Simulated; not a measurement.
# F8Na2Au2Te, PBEsol: a self-consistent calculation at fixed positions

Program: an electronic-structure code (development build), plane waves with its own PAW datasets. The cell is a crystal's, with a point defect. It was generated, and needn't be a real material.

## Input

Lengths are in Å, energies in eV and positions fractional. Keys for the starting density, mixing and convergence are left out.

```yaml
crystal:
  lattice:
    - [0.004938, 6.099244, 0.026317]
    - [6.014978, 0.004938, -0.000636]
    - [3.01055, 3.027617, -5.600546]
  atoms:
    - { symbol: F, position: [0.812776, 0.318009, 0.723575] }
    - { symbol: F, position: [0.313932, 0.447326, 0.726758] }
    - { symbol: F, position: [0.451175, 0.956331, 0.733125] }
    - { symbol: F, position: [0.95724, 0.811636, 0.732457] }
    - { symbol: F, position: [0.685548, 0.543763, 0.263314] }
    - { symbol: F, position: [0.183873, 0.685548, 0.268476] }
    - { symbol: F, position: [0.047126, 0.196906, 0.261943] }
    - { symbol: F, position: [0.533984, 0.04104, 0.283559] }
    - { symbol: Na, position: [0.248059, 0.247366, 0.50151] }
    - { symbol: Na, position: [0.750951, 0.756256, 0.495012] }
    - { symbol: Au, position: [0.501198, 0.99874, 0.994171] }
    - { symbol: Au, position: [0.994999, 0.495811, 3.7e-05] }
    - { symbol: Te, position: [0.745492, 0.195295, 0.500526] }
kpoints:
  mp_grid: { grid: [4, 4, 3], shift: [0.0, 0.0, 0.5] }
magnetization:
  spin_polarized: false
scf:
  occupations: { method: gaussian, width: 0.1658 }
  lower_state_search: "off"
hamiltonian:
  pseudopotentials: { kind: paw }
  xc: pbesol
basis:
  ecutwfc: 420
```

## Result

- Free energy: -42263.6999 eV per cell, -3251.0538 eV per atom (its zero depends on the PAW datasets)
- Energy extrapolated to zero smearing: -42263.6904 eV per cell
- Valence electrons: 128
- k-points at the start of the run: 26
- Spin: not polarised

Electrons near each atom are the smooth valence density's integral over a sphere (radii in Å: F 0.96, Na 1.40, Au 1.40, Te 1.40). The spheres may overlap, only waves up to 11 Å⁻¹ are summed, and the values aren't ionic charges.

| Atom | Electrons |
|---|---|
| F 1 | 6.65 |
| F 2 | 6.62 |
| F 3 | 6.79 |
| F 4 | 6.62 |
| F 5 | 6.66 |
| F 6 | 6.62 |
| F 7 | 6.78 |
| F 8 | 6.61 |
| Na 9 | 8.24 |
| Na 10 | 8.28 |
| Au 11 | 17.78 |
| Au 12 | 17.81 |
| Te 13 | 14.53 |

Long-wave Fourier components of the smooth valence density, as its integral over the cell times exp(-iG·r), in electrons:

| h k l | d, Å | Re | Im |
|---|---|---|---|
| 0 0 1 | 5.613 | -3.11 | 0.45 |
| 1 0 0 | 5.379 | -0.32 | 12.6 |
| 1 0 1 | 5.340 | 0.92 | -12.6 |
| 0 1 1 | 5.302 | -4.36 | 13.0 |
| 0 1 0 | 5.301 | 4.13 | -12.5 |
| 1 1 1 | 4.286 | -34.5 | -5.82 |
| 1 -1 0 | 4.279 | -34.9 | 3.11 |
| 1 1 0 | 3.416 | -30.2 | 2.91 |
| 1 -1 -1 | 3.413 | -28.5 | -3.19 |
| 1 1 2 | 3.397 | -29.7 | 0.64 |
| 1 -1 1 | 3.393 | -27.6 | -3.23 |
| 1 0 -1 | 3.202 | 0.73 | -8.77 |
| 0 1 2 | 3.178 | 2.92 | -6.47 |
| 1 0 2 | 3.177 | -0.68 | 8.28 |

This state isn't known to be the ground state.
